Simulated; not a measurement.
# B2Pt6Na2, LDA: a self-consistent calculation at fixed positions

Program: an electronic-structure code (development build), plane waves with its own PAW datasets. The cell is a slab in vacuum. It was generated, and needn't be a real material.

## Input

Lengths are in Å, energies in eV and positions fractional. Keys for the starting density, mixing and convergence are left out.

```yaml
crystal:
  lattice:
    - [12.964633, 0.0, 0.0]
    - [-1.330234, -5.238859, 0.0]
    - [0.0, 0.0, 18.76118791]
  atoms:
    - { symbol: B, position: [0.888831, 0.460235, 0.50305966] }
    - { symbol: B, position: [0.422576, 0.708765, 0.45471517] }
    - { symbol: Pt, position: [0.766016, 0.640518, 0.52168214] }
    - { symbol: Pt, position: [0.764695, 0.116453, 0.51759029] }
    - { symbol: Pt, position: [0.259292, 0.635313, 0.51679065] }
    - { symbol: Pt, position: [0.05818, 0.52054, 0.45325588] }
    - { symbol: Pt, position: [0.558998, 0.024158, 0.45790048] }
    - { symbol: Pt, position: [0.55662, 0.546281, 0.453063] }
    - { symbol: Na, position: [0.161163, 0.060677, 0.47931864] }
    - { symbol: Na, position: [0.372423, 0.184488, 0.546937] }
kpoints:
  mp_grid: { grid: [2, 4, 1], shift: [0.0, 0.5, 0.0] }
magnetization:
  spin_polarized: false
scf:
  occupations: { method: gaussian, width: 0.0316 }
  lower_state_search: "off"
hamiltonian:
  pseudopotentials: { kind: paw }
  xc: lda
efield:
  axis: 3
  dipole_correction: true
  amplitude: -0.224
basis:
  ecutwfc: 420
```

## Result

- Free energy: -76688.6449 eV per cell, -7668.8645 eV per atom (its zero depends on the PAW datasets)
- Energy extrapolated to zero smearing: -76688.6409 eV per cell
- Valence electrons: 132
- k-points at the start of the run: 4
- Spin: not polarised

Electrons near each atom are the smooth valence density's integral over a sphere (radii in Å: B 1.15, Pt 1.40, Na 1.40). The spheres may overlap, only waves up to 11 Å⁻¹ are summed, and the values aren't ionic charges.

| Atom | Electrons |
|---|---|
| B 1 | 2.51 |
| B 2 | 2.49 |
| Pt 3 | 16.83 |
| Pt 4 | 16.81 |
| Pt 5 | 16.76 |
| Pt 6 | 16.70 |
| Pt 7 | 16.83 |
| Pt 8 | 16.82 |
| Na 9 | 8.23 |
| Na 10 | 8.19 |

Long-wave Fourier components of the smooth valence density, as its integral over the cell times exp(-iG·r), in electrons:

| h k l | d, Å | Re | Im |
|---|---|---|---|
| 0 0 1 | 18.761 | -127 | -8.02 |
| 1 0 0 | 12.566 | -15.7 | 10.5 |
| 1 0 1 | 10.440 | 14.2 | -7.21 |
| 1 0 -1 | 10.440 | 15.0 | -13.2 |
| 0 0 2 | 9.381 | 113 | 14.3 |
| 1 0 2 | 7.517 | -10.8 | 4.03 |
| 1 0 -2 | 7.517 | -12.5 | 14.9 |
| 2 0 0 | 6.283 | -13.4 | -18.5 |
| 0 0 3 | 6.254 | -92.9 | -17.8 |
| 2 0 1 | 5.958 | 1.94 | 2.17 |
| 2 0 -1 | 5.958 | 26.6 | 32.7 |
| 1 0 3 | 5.599 | 5.88 | -1.50 |
| 1 0 -3 | 5.599 | 8.84 | -15.2 |
| 1 -1 0 | 5.323 | -17.0 | 7.44 |

This state isn't known to be the ground state.
